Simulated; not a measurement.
# NiNaO3, HSE06: a self-consistent calculation at fixed positions

Program: an electronic-structure code (development build), plane waves with its own PAW datasets. The cell is a known structure type with other elements put in, at an estimated volume. It was generated, and needn't be a real material.

## Input

Lengths are in Å, energies in eV and positions fractional. Keys for the starting density, mixing and convergence are left out.

```yaml
crystal:
  lattice:
    - [-2.550835, 0.0, 2.561134]
    - [0.0, -3.556036, 0.0]
    - [2.550835, 0.0, 2.561134]
  atoms:
    - { symbol: Ni, position: [0.0, 0.0, 0.0], spin: 2.0 }
    - { symbol: Na, position: [0.517, 0.5, 0.517], spin: 0.0 }
    - { symbol: O, position: [0.021, 0.5, 0.021], spin: 0.0 }
    - { symbol: O, position: [0.031, 0.0, 0.539], spin: 0.0 }
    - { symbol: O, position: [0.539, 0.0, 0.031], spin: 0.0 }
kpoints:
  mp_grid: { grid: [5, 5, 5], shift: [0, 0, 0] }
magnetization:
  spin_polarized: true
scf:
  occupations: { method: fermi_dirac }
hamiltonian:
  pseudopotentials: { kind: paw }
  xc: hse06
basis:
  ecutwfc: 420
```

## Result

- Free energy: -9019.9166 eV per cell, -1803.9833 eV per atom (its zero depends on the PAW datasets)
- Energy extrapolated to zero smearing: -9019.9044 eV per cell
- Valence electrons: 45
- k-points at the start of the run: 27
- Spin: collinear
- Total spin moment of the cell: about 2.0 μB

Electrons near each atom are the smooth valence density's integral over a sphere (radii in Å: Ni 1.38, Na 1.40, O 0.95). The spheres may overlap, only waves up to 11 Å⁻¹ are summed, and the values aren't ionic charges. The spin moments are the program's own, from other spheres that don't overlap.

| Atom | Electrons | Spin moment, μB |
|---|---|---|
| Ni 1 | 20.12 | 0.66 |
| Na 2 | 8.46 | -0.01 |
| O 3 | 5.72 | 0.24 |
| O 4 | 5.66 | 0.43 |
| O 5 | 5.66 | 0.43 |

Long-wave Fourier components of the smooth valence density, as its integral over the cell times exp(-iG·r), in electrons:

| h k l | d, Å | Re | Im |
|---|---|---|---|
| 0 0 1 | 3.615 | 12.2 | 0.36 |
| 1 0 0 | 3.615 | 12.2 | 0.36 |
| 0 1 0 | 3.556 | 12.0 | 0.00 |
| 1 0 1 | 2.561 | 15.1 | 1.01 |
| 1 0 -1 | 2.551 | 14.6 | 0.00 |
| 0 1 1 | 2.535 | 14.4 | 0.09 |
| 0 1 -1 | 2.535 | 14.4 | -0.09 |
| 1 1 0 | 2.535 | 14.4 | 0.09 |
| 1 -1 0 | 2.535 | 14.4 | 0.09 |
| 1 1 1 | 2.078 | -3.36 | 4.73 |
| 1 -1 1 | 2.078 | -3.36 | 4.73 |
| 1 1 -1 | 2.073 | -4.18 | 0.00 |
| 1 -1 -1 | 2.073 | -4.18 | 0.00 |
| 0 0 2 | 1.807 | 21.3 | -3.83 |

A later search on this cell and these settings reached a state 17 meV per atom lower, so the state above isn't the ground state.
